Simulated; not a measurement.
# Nd4Ge8Rh8, PBE: a self-consistent calculation at fixed positions

Program: an electronic-structure code (development build), plane waves with its own PAW datasets. The cell is a crystal's, with a point defect. It was generated, and needn't be a real material.

## Input

Lengths are in Å, energies in eV and positions fractional. Keys for the starting density, mixing and convergence are left out.

```yaml
crystal:
  lattice:
    - [2.136929, 2.207121, 5.330765]
    - [8.36888, -0.21474, 0.157727]
    - [1.832771, 6.625871, -5.21068]
  atoms:
    - { symbol: Nd, position: [0.012568, 0.008679, 0.006829] }
    - { symbol: Nd, position: [0.981923, 0.519268, 0.01078] }
    - { symbol: Nd, position: [0.49748, 0.275062, 0.514459] }
    - { symbol: Nd, position: [0.536204, 0.76451, 0.49737] }
    - { symbol: Ge, position: [0.150427, 0.064092, 0.625061] }
    - { symbol: Rh, position: [0.089177, 0.562449, 0.629144] }
    - { symbol: Rh, position: [0.611412, 0.310286, 0.118031] }
    - { symbol: Rh, position: [0.630363, 0.807075, 0.136107] }
    - { symbol: Rh, position: [0.352397, 0.218388, 0.852902] }
    - { symbol: Rh, position: [0.388872, 0.706546, 0.861864] }
    - { symbol: Rh, position: [0.903461, 0.436925, 0.356198] }
    - { symbol: Rh, position: [0.882666, 0.928911, 0.375584] }
    - { symbol: Ge, position: [0.071369, 0.113832, 0.332202] }
    - { symbol: Ge, position: [0.027819, 0.687397, 0.334278] }
    - { symbol: Ge, position: [0.573483, 0.393837, 0.80217] }
    - { symbol: Rh, position: [0.576732, 0.893501, 0.830464] }
    - { symbol: Ge, position: [0.415501, 0.08317, 0.185792] }
    - { symbol: Ge, position: [0.448356, 0.585528, 0.208951] }
    - { symbol: Ge, position: [0.956265, 0.373139, 0.698206] }
    - { symbol: Ge, position: [0.938288, 0.837801, 0.663772] }
kpoints:
  mp_grid: { grid: [3, 3, 3], shift: [0.5, 0.5, 0.5] }
magnetization:
  spin_polarized: false
scf:
  occupations: { method: fermi_dirac }
  lower_state_search: "off"
hamiltonian:
  pseudopotentials: { kind: paw }
  xc: pbe
basis:
  ecutwfc: 420
```

## Result

- Free energy: -114908.6722 eV per cell, -5745.4336 eV per atom (its zero depends on the PAW datasets)
- Energy extrapolated to zero smearing: -114907.2930 eV per cell
- Valence electrons: 304
- k-points at the start of the run: 14
- Spin: not polarised

Electrons near each atom are the smooth valence density's integral over a sphere (radii in Å: Nd 1.40, Ge 1.40, Rh 1.40). The spheres may overlap, only waves up to 11 Å⁻¹ are summed, and the values aren't ionic charges.

| Atom | Electrons |
|---|---|
| Nd 1 | 11.43 |
| Nd 2 | 11.44 |
| Nd 3 | 11.44 |
| Nd 4 | 11.53 |
| Ge 5 | 13.00 |
| Rh 6 | 16.76 |
| Rh 7 | 16.13 |
| Rh 8 | 16.41 |
| Rh 9 | 16.36 |
| Rh 10 | 16.29 |
| Rh 11 | 16.24 |
| Rh 12 | 16.85 |
| Ge 13 | 13.32 |
| Ge 14 | 13.84 |
| Ge 15 | 13.17 |
| Rh 16 | 16.44 |
| Ge 17 | 13.11 |
| Ge 18 | 13.01 |
| Ge 19 | 13.72 |
| Ge 20 | 13.29 |

Long-wave Fourier components of the smooth valence density, as its integral over the cell times exp(-iG·r), in electrons:

| h k l | d, Å | Re | Im |
|---|---|---|---|
| 0 0 1 | 8.194 | -3.01 | 1.22 |
| 0 1 0 | 7.553 | -0.31 | 9.50 |
| 0 1 1 | 6.468 | 5.35 | -11.7 |
| 1 1 0 | 5.686 | -16.5 | -1.22 |
| 1 0 0 | 5.557 | 1.47 | 4.88 |
| 1 0 -1 | 5.278 | -74.6 | 6.33 |
| 0 1 -1 | 4.942 | -3.35 | 1.92 |
| 1 1 -1 | 4.824 | 3.97 | 0.59 |
| 1 1 1 | 4.533 | 0.00 | -15.6 |
| 1 0 1 | 4.129 | -29.6 | -3.36 |
| 0 0 2 | 4.097 | -33.5 | 4.79 |
| 0 1 2 | 4.080 | 1.30 | 7.14 |
| 1 -1 -1 | 3.956 | -0.15 | 12.8 |
| 1 2 0 | 3.936 | -12.3 | -11.9 |

This state isn't known to be the ground state.
